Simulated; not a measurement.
# La2TeB2, a composed functional: a self-consistent calculation at fixed positions

Program: an electronic-structure code (development build), plane waves with its own PAW datasets. The cell is a known structure type with other elements put in, at an estimated volume. It was generated, and needn't be a real material.

## Input

Lengths are in Å, energies in eV and positions fractional. Keys for the starting density, mixing and convergence are left out.

```yaml
crystal:
  lattice:
    - [-3.121658, 3.121658, 3.122349]
    - [3.121658, -3.121658, 3.122349]
    - [3.121658, 3.121658, -3.122349]
  atoms:
    - { symbol: La, position: [0.75, 0.25, 0.5] }
    - { symbol: La, position: [0.25, 0.75, 0.5] }
    - { symbol: Te, position: [0.5, 0.5, 0.0] }
    - { symbol: B, position: [0.89724, 0.89724, 0.0] }
    - { symbol: B, position: [0.10276, 0.10276, 0.0] }
kpoints:
  mp_grid: { grid: [4, 4, 4], shift: [0.0, 0.0, 0.0] }
magnetization:
  spin_polarized: false
scf:
  occupations: { method: fermi_dirac, width: 0.0162 }
  lower_state_search: "off"
hamiltonian:
  pseudopotentials: { kind: paw }
  xc: { exchange: r2scan, correlation: pbesol }
basis:
  ecutwfc: 500
```

## Result

- Free energy: -19867.2040 eV per cell, -3973.4408 eV per atom (its zero depends on the PAW datasets)
- Energy extrapolated to zero smearing: -19867.2033 eV per cell
- Valence electrons: 44
- k-points at the start of the run: 13
- Spin: not polarised

Electrons near each atom are the smooth valence density's integral over a sphere (radii in Å: La 1.40, Te 1.40, B 1.15). The spheres may overlap, only waves up to 11 Å⁻¹ are summed, and the values aren't ionic charges.

| Atom | Electrons |
|---|---|
| La 1 | 8.29 |
| La 2 | 8.29 |
| Te 3 | 14.17 |
| B 4 | 3.24 |
| B 5 | 3.24 |

Long-wave Fourier components of the smooth valence density, as its integral over the cell times exp(-iG·r), in electrons:

| h k l | d, Å | Re | Im |
|---|---|---|---|
| 1 0 0 | 4.415 | -8.61 | 0.00 |
| 0 1 0 | 4.415 | -8.61 | 0.00 |
| 0 1 -1 | 4.415 | -8.61 | 0.00 |
| 1 0 -1 | 4.415 | -8.61 | 0.00 |
| 0 0 1 | 4.415 | 3.41 | 0.00 |
| 1 -1 0 | 4.415 | 3.41 | 0.00 |
| 1 1 -1 | 3.122 | 2.84 | 0.00 |
| 1 -1 1 | 3.122 | 21.5 | 0.00 |
| 1 -1 -1 | 3.122 | 21.5 | 0.00 |
| 0 2 -1 | 2.549 | 14.3 | 0.00 |
| 1 1 0 | 2.549 | 14.3 | 0.00 |
| 2 0 -1 | 2.549 | 14.3 | 0.00 |
| 1 1 -2 | 2.549 | 14.3 | 0.00 |
| 0 1 1 | 2.549 | -6.23 | 0.00 |

This state isn't known to be the ground state.
